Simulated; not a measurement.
# TlCs2F6Ta, ωPBEh: a self-consistent calculation at fixed positions

Program: an electronic-structure code (development build), plane waves with its own PAW datasets. The cell is a known structure type with other elements put in, then strained and with its atoms displaced. It was generated, and needn't be a real material.

## Input

Lengths are in Å, energies in eV and positions fractional. Keys for the starting density, mixing and convergence are left out.

```yaml
crystal:
  lattice:
    - [0.110752, 4.817872, 4.786456]
    - [4.83062, 0.036738, 4.86047]
    - [4.818335, 4.879601, 0.049023]
  atoms:
    - { symbol: Tl, position: [0.513221, 0.497772, 0.491168] }
    - { symbol: Cs, position: [0.277839, 0.238812, 0.250916] }
    - { symbol: Cs, position: [0.76125, 0.723047, 0.753347] }
    - { symbol: F, position: [0.764526, 0.243011, 0.220623] }
    - { symbol: F, position: [0.224405, 0.789384, 0.212959] }
    - { symbol: F, position: [0.204275, 0.803308, 0.793304] }
    - { symbol: F, position: [0.775486, 0.230687, 0.773591] }
    - { symbol: F, position: [0.240434, 0.215911, 0.766433] }
    - { symbol: F, position: [0.758328, 0.811824, 0.242932] }
    - { symbol: Ta, position: [0.024413, 0.989063, 0.992006] }
kpoints:
  mp_grid: { grid: [2, 2, 2], shift: [0, 0, 0] }
magnetization:
  spin_polarized: false
scf:
  occupations: { method: fermi_dirac, width: 0.0722 }
hamiltonian:
  pseudopotentials: { kind: paw }
  xc: wpbeh
basis:
  ecutwfc: 420
```

## Result

The hybrid ran on the mesh above. Its free energy and density were then corrected to a 4×3×3 mesh, by adding the change that a PBE run showed between the two meshes.

- Free energy: -37560.0931 eV per cell, -3756.0093 eV per atom (its zero depends on the PAW datasets)
- Valence electrons: 86
- k-points at the start of the run: 8
- Spin: not polarised

Electrons near each atom are the smooth valence density's integral over a sphere (radii in Å: Tl 1.40, Cs 1.40, F 0.96, Ta 1.40). The spheres may overlap, only waves up to 11 Å⁻¹ are summed, and the values aren't ionic charges.

| Atom | Electrons |
|---|---|
| Tl 1 | 11.14 |
| Cs 2 | 6.68 |
| Cs 3 | 6.67 |
| F 4 | 6.71 |
| F 5 | 6.75 |
| F 6 | 6.82 |
| F 7 | 6.71 |
| F 8 | 6.73 |
| F 9 | 6.73 |
| Ta 10 | 11.45 |

Long-wave Fourier components of the smooth valence density, as its integral over the cell times exp(-iG·r), in electrons:

| h k l | d, Å | Re | Im |
|---|---|---|---|
| 1 1 1 | 5.617 | 9.82 | -0.99 |
| 0 1 0 | 5.560 | 7.87 | -0.48 |
| 0 0 1 | 5.541 | 6.28 | -0.16 |
| 1 0 0 | 5.446 | 4.27 | -0.24 |
| 1 0 1 | 4.830 | 21.8 | 0.17 |
| 1 1 0 | 4.798 | 21.7 | -1.85 |
| 0 1 1 | 4.767 | 22.2 | 1.05 |
| 1 1 2 | 3.428 | 12.9 | -0.26 |
| 1 2 1 | 3.426 | 14.4 | 4.50 |
| 0 1 -1 | 3.413 | 12.3 | 1.37 |
| 2 1 1 | 3.394 | 11.8 | -1.60 |
| 1 -1 0 | 3.358 | 11.6 | -6.34 |
| 1 0 -1 | 3.339 | 11.6 | -5.69 |
| 2 1 2 | 2.926 | -0.96 | -1.13 |

This state isn't known to be the ground state.
